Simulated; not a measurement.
# K4C2S2, r2SCAN: a self-consistent calculation at fixed positions

Program: an electronic-structure code (development build), plane waves with its own PAW datasets. The cell is a known structure type with other elements put in, at an estimated volume. It was generated, and needn't be a real material.

## Input

Lengths are in Å, energies in eV and positions fractional. Keys for the starting density, mixing and convergence are left out.

```yaml
crystal:
  lattice:
    - [1.929847, 3.34259, 0.0]
    - [-1.929847, 3.34259, 0.0]
    - [0.0, 0.0, 13.466842]
  atoms:
    - { symbol: K, position: [0.33333, 0.33334, 0.099] }
    - { symbol: K, position: [0.66666, 0.66667, 0.599] }
    - { symbol: K, position: [0.33333, 0.33334, 0.401] }
    - { symbol: K, position: [0.66667, 0.66667, 0.901] }
    - { symbol: C, position: [0.0, 0.0, 0.0] }
    - { symbol: C, position: [0.0, 0.0, 0.5] }
    - { symbol: S, position: [0.66667, 0.66666, 0.25] }
    - { symbol: S, position: [0.33334, 0.33333, 0.75] }
kpoints:
  mp_grid: { grid: [5, 5, 2], shift: [0.0, 0.0, 0.0] }
magnetization:
  spin_polarized: false
scf:
  occupations: { method: fermi_dirac }
  lower_state_search: "off"
hamiltonian:
  pseudopotentials: { kind: paw }
  xc: r2scan
basis:
  ecutwfc: 500
```

## Result

- Free energy: -8472.7732 eV per cell, -1059.0967 eV per atom (its zero depends on the PAW datasets)
- Energy extrapolated to zero smearing: -8472.4533 eV per cell
- Valence electrons: 56
- k-points at the start of the run: 10
- Spin: not polarised

Electrons near each atom are the smooth valence density's integral over a sphere (radii in Å: K 1.40, C 1.06, S 1.32). The spheres may overlap, only waves up to 11 Å⁻¹ are summed, and the values aren't ionic charges.

| Atom | Electrons |
|---|---|
| K 1 | 7.99 |
| K 2 | 7.99 |
| K 3 | 7.99 |
| K 4 | 7.99 |
| C 5 | 3.22 |
| C 6 | 3.22 |
| S 7 | 5.10 |
| S 8 | 5.10 |

Long-wave Fourier components of the smooth valence density, as its integral over the cell times exp(-iG·r), in electrons:

| h k l | d, Å | Re | Im |
|---|---|---|---|
| 0 0 2 | 6.733 | 6.66 | 0.00 |
| 0 0 4 | 3.367 | -6.13 | 0.00 |
| 0 1 0 | 3.343 | -9.13 | 0.00 |
| 1 0 0 | 3.343 | -9.13 | 0.00 |
| 1 1 0 | 3.343 | -9.13 | 0.00 |
| 0 1 1 | 3.244 | -5.73 | 0.00 |
| 0 1 -1 | 3.244 | 5.73 | 0.00 |
| 1 0 1 | 3.244 | -5.73 | 0.00 |
| 1 0 -1 | 3.244 | 5.73 | 0.00 |
| 1 1 1 | 3.244 | 5.73 | 0.00 |
| 1 1 -1 | 3.244 | -5.73 | 0.00 |
| 0 1 2 | 2.994 | 3.83 | 0.00 |
| 0 1 -2 | 2.994 | 3.83 | 0.00 |
| 1 0 2 | 2.994 | 3.83 | 0.00 |

This state isn't known to be the ground state.
